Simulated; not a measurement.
# Co3NiSb4, r2SCAN: a self-consistent calculation at fixed positions

Program: an electronic-structure code (development build), plane waves with its own PAW datasets. The cell is a crystal's, with a point defect. It was generated, and needn't be a real material.

## Input

Lengths are in Å, energies in eV and positions fractional. Keys for the starting density, mixing and convergence are left out.

```yaml
crystal:
  lattice:
    - [1.691782, 3.3015, -5.316967]
    - [-1.96733, 3.419748, -0.026355]
    - [1.783414, 3.272726, 5.332539]
  atoms:
    - { symbol: Co, position: [0.988533, 0.967493, 0.014347] }
    - { symbol: Ni, position: [0.482669, 0.920689, 0.526965] }
    - { symbol: Co, position: [0.228086, 0.984499, 0.762872] }
    - { symbol: Co, position: [0.760581, 0.03287, 0.244406] }
    - { symbol: Sb, position: [0.020333, 0.397648, 0.237961] }
    - { symbol: Sb, position: [0.508484, 0.384865, 0.749024] }
    - { symbol: Sb, position: [0.433679, 0.655321, 0.221029] }
    - { symbol: Sb, position: [0.972454, 0.616734, 0.740905] }
kpoints:
  mp_grid: { grid: [4, 5, 4], shift: [0.5, 0.0, 0.0] }
magnetization:
  spin_polarized: false
scf:
  occupations: { method: fermi_dirac }
  lower_state_search: "off"
hamiltonian:
  pseudopotentials: { kind: paw }
  xc: r2scan
basis:
  ecutwfc: 500
```

## Result

- Free energy: -47234.3462 eV per cell, -5904.2933 eV per atom (its zero depends on the PAW datasets)
- Energy extrapolated to zero smearing: -47234.2683 eV per cell
- Valence electrons: 129
- k-points at the start of the run: 40
- Spin: not polarised

Electrons near each atom are the smooth valence density's integral over a sphere (radii in Å: Co 1.39, Ni 1.38, Sb 1.40). The spheres may overlap, only waves up to 11 Å⁻¹ are summed, and the values aren't ionic charges.

| Atom | Electrons |
|---|---|
| Co 1 | 17.54 |
| Ni 2 | 18.33 |
| Co 3 | 17.00 |
| Co 4 | 16.78 |
| Sb 5 | 13.52 |
| Sb 6 | 13.54 |
| Sb 7 | 13.30 |
| Sb 8 | 13.35 |

Long-wave Fourier components of the smooth valence density, as its integral over the cell times exp(-iG·r), in electrons:

| h k l | d, Å | Re | Im |
|---|---|---|---|
| 0 0 1 | 5.446 | 3.38 | 1.57 |
| 1 0 0 | 5.386 | 3.00 | -4.34 |
| 1 0 -1 | 5.324 | 8.11 | 5.36 |
| 1 1 0 | 3.716 | 7.34 | -3.55 |
| 0 1 1 | 3.683 | -1.87 | -3.74 |
| 1 1 1 | 3.347 | 32.7 | 5.61 |
| 0 1 0 | 3.337 | 24.5 | 10.5 |
| 1 0 1 | 3.145 | 44.6 | -2.65 |
| 1 0 -2 | 3.108 | -5.31 | -1.34 |
| 2 0 -1 | 3.074 | -7.91 | -4.80 |
| 1 1 -1 | 2.851 | 17.0 | 12.6 |
| 2 1 0 | 2.840 | -32.4 | 8.97 |
| 0 1 2 | 2.828 | 26.9 | 6.89 |
| 1 -1 -1 | 2.805 | -25.3 | -9.24 |

This state isn't known to be the ground state.
